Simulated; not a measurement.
# RbBr, PBE: a self-consistent calculation at fixed positions

Program: an electronic-structure code (development build), plane waves with its own PAW datasets. The cell is a known structure type with other elements put in, then strained and with its atoms displaced. It was generated, and needn't be a real material.

## Input

Lengths are in Å, energies in eV and positions fractional. Keys for the starting density, mixing and convergence are left out.

```yaml
crystal:
  lattice:
    - [0.011413, 3.487197, 3.456847]
    - [3.459525, 0.050536, 3.417725]
    - [3.48304, 3.47159, 0.027021]
  atoms:
    - { symbol: Rb, position: [0.048984, 0.992166, 0.984213] }
    - { symbol: Br, position: [0.532207, 0.548431, 0.487294] }
kpoints:
  mp_grid: { grid: [5, 5, 5], shift: [0.5, 0.0, 0.5] }
magnetization:
  spin_polarized: false
scf:
  occupations: { method: fermi_dirac }
  lower_state_search: "off"
hamiltonian:
  pseudopotentials: { kind: paw }
  xc: pbe
basis:
  ecutwfc: 420
```

## Result

- Free energy: -6054.0248 eV per cell, -3027.0124 eV per atom (its zero depends on the PAW datasets)
- Energy extrapolated to zero smearing: -6054.0248 eV per cell
- Valence electrons: 16
- k-points at the start of the run: 63
- Spin: not polarised

Electrons near each atom are the smooth valence density's integral over a sphere (radii in Å: Rb 1.40, Br 1.40). The spheres may overlap, only waves up to 11 Å⁻¹ are summed, and the values aren't ionic charges.

| Atom | Electrons |
|---|---|
| Rb 1 | 7.46 |
| Br 2 | 6.11 |

Long-wave Fourier components of the smooth valence density, as its integral over the cell times exp(-iG·r), in electrons:

| h k l | d, Å | Re | Im |
|---|---|---|---|
| 1 1 1 | 4.015 | 1.52 | 0.94 |
| 1 0 0 | 3.998 | 1.02 | -0.81 |
| 0 0 1 | 3.973 | 1.18 | 0.20 |
| 0 1 0 | 3.937 | 1.40 | 1.57 |
| 0 1 1 | 3.465 | 8.48 | -0.10 |
| 1 0 1 | 3.454 | 8.46 | -1.47 |
| 1 1 0 | 3.423 | 7.88 | -3.01 |
| 1 1 2 | 2.459 | 4.69 | -0.78 |
| 2 1 1 | 2.455 | 4.12 | -2.40 |
| 1 0 -1 | 2.440 | 4.40 | -1.66 |
| 1 -1 0 | 2.434 | 4.49 | -0.87 |
| 1 2 1 | 2.431 | 4.22 | -1.46 |
| 0 1 -1 | 2.408 | 4.45 | -0.77 |
| 2 1 2 | 2.098 | 1.19 | -0.28 |

This state isn't known to be the ground state.
